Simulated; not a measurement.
# Ge6Ti10, PBE: a self-consistent calculation at fixed positions

Program: an electronic-structure code (development build), plane waves with its own PAW datasets. The cell is disordered. It was generated, and needn't be a real material.

## Input

Lengths are in Å, energies in eV and positions fractional. Keys for the starting density, mixing and convergence are left out.

```yaml
crystal:
  lattice:
    - [6.169154, -0.273969, 0.423214]
    - [0.200364, 7.178834, -1.46218]
    - [0.572372, 0.584787, 6.276226]
  atoms:
    - { symbol: Ge, position: [0.114683, 0.250762, 0.830898] }
    - { symbol: Ge, position: [0.026506, 0.845108, 0.696544] }
    - { symbol: Ge, position: [0.886234, 0.525709, 0.59252] }
    - { symbol: Ge, position: [0.210463, 0.385046, 0.35919] }
    - { symbol: Ge, position: [0.869248, 0.320553, 0.166448] }
    - { symbol: Ge, position: [0.604939, 0.510488, 0.37286] }
    - { symbol: Ti, position: [0.0009, 0.693961, 0.059072] }
    - { symbol: Ti, position: [0.51898, 0.176724, 0.446536] }
    - { symbol: Ti, position: [0.558151, 0.635791, 0.019568] }
    - { symbol: Ti, position: [0.687469, 0.288141, 0.826061] }
    - { symbol: Ti, position: [0.969373, 0.113291, 0.480801] }
    - { symbol: Ti, position: [0.293579, 0.85016, 0.344637] }
    - { symbol: Ti, position: [0.300306, 0.587939, 0.690537] }
    - { symbol: Ti, position: [0.304276, 0.974601, 0.937331] }
    - { symbol: Ti, position: [0.657358, 0.833503, 0.55825] }
    - { symbol: Ti, position: [0.728631, 0.99316, 0.062811] }
kpoints:
  mp_grid: { grid: [3, 3, 3], shift: [0.5, 0.5, 0.5] }
magnetization:
  spin_polarized: false
scf:
  occupations: { method: fermi_dirac }
  lower_state_search: "off"
hamiltonian:
  pseudopotentials: { kind: paw }
  xc: pbe
basis:
  ecutwfc: 420
```

## Result

- Free energy: -50764.5027 eV per cell, -3172.7814 eV per atom (its zero depends on the PAW datasets)
- Energy extrapolated to zero smearing: -50764.1981 eV per cell
- Valence electrons: 204
- k-points at the start of the run: 14
- Spin: not polarised

Electrons near each atom are the smooth valence density's integral over a sphere (radii in Å: Ge 1.40, Ti 1.40). The spheres may overlap, only waves up to 11 Å⁻¹ are summed, and the values aren't ionic charges.

| Atom | Electrons |
|---|---|
| Ge 1 | 13.11 |
| Ge 2 | 13.41 |
| Ge 3 | 13.27 |
| Ge 4 | 13.17 |
| Ge 5 | 13.38 |
| Ge 6 | 13.49 |
| Ti 7 | 10.85 |
| Ti 8 | 10.95 |
| Ti 9 | 10.89 |
| Ti 10 | 10.98 |
| Ti 11 | 11.07 |
| Ti 12 | 10.93 |
| Ti 13 | 11.10 |
| Ti 14 | 10.84 |
| Ti 15 | 10.94 |
| Ti 16 | 10.87 |

Long-wave Fourier components of the smooth valence density, as its integral over the cell times exp(-iG·r), in electrons:

| h k l | d, Å | Re | Im |
|---|---|---|---|
| 0 1 0 | 7.288 | -9.89 | -2.47 |
| 0 0 1 | 6.222 | -14.5 | 4.55 |
| 1 0 0 | 6.115 | 12.9 | 8.39 |
| 0 1 -1 | 4.989 | 17.8 | -4.41 |
| 1 0 1 | 4.735 | 9.53 | 17.1 |
| 1 -1 0 | 4.717 | -5.36 | 1.75 |
| 1 1 0 | 4.653 | 8.63 | -14.7 |
| 0 1 1 | 4.511 | 2.52 | 8.37 |
| 1 -1 1 | 4.141 | -2.81 | 5.79 |
| 1 0 -1 | 4.064 | -3.25 | -11.2 |
| 1 1 1 | 3.820 | -4.53 | -6.44 |
| 0 2 0 | 3.644 | -4.87 | 10.6 |
| 1 1 -1 | 3.639 | 10.2 | -6.97 |
| 1 -1 -1 | 3.466 | -14.9 | -4.04 |

This state isn't known to be the ground state.
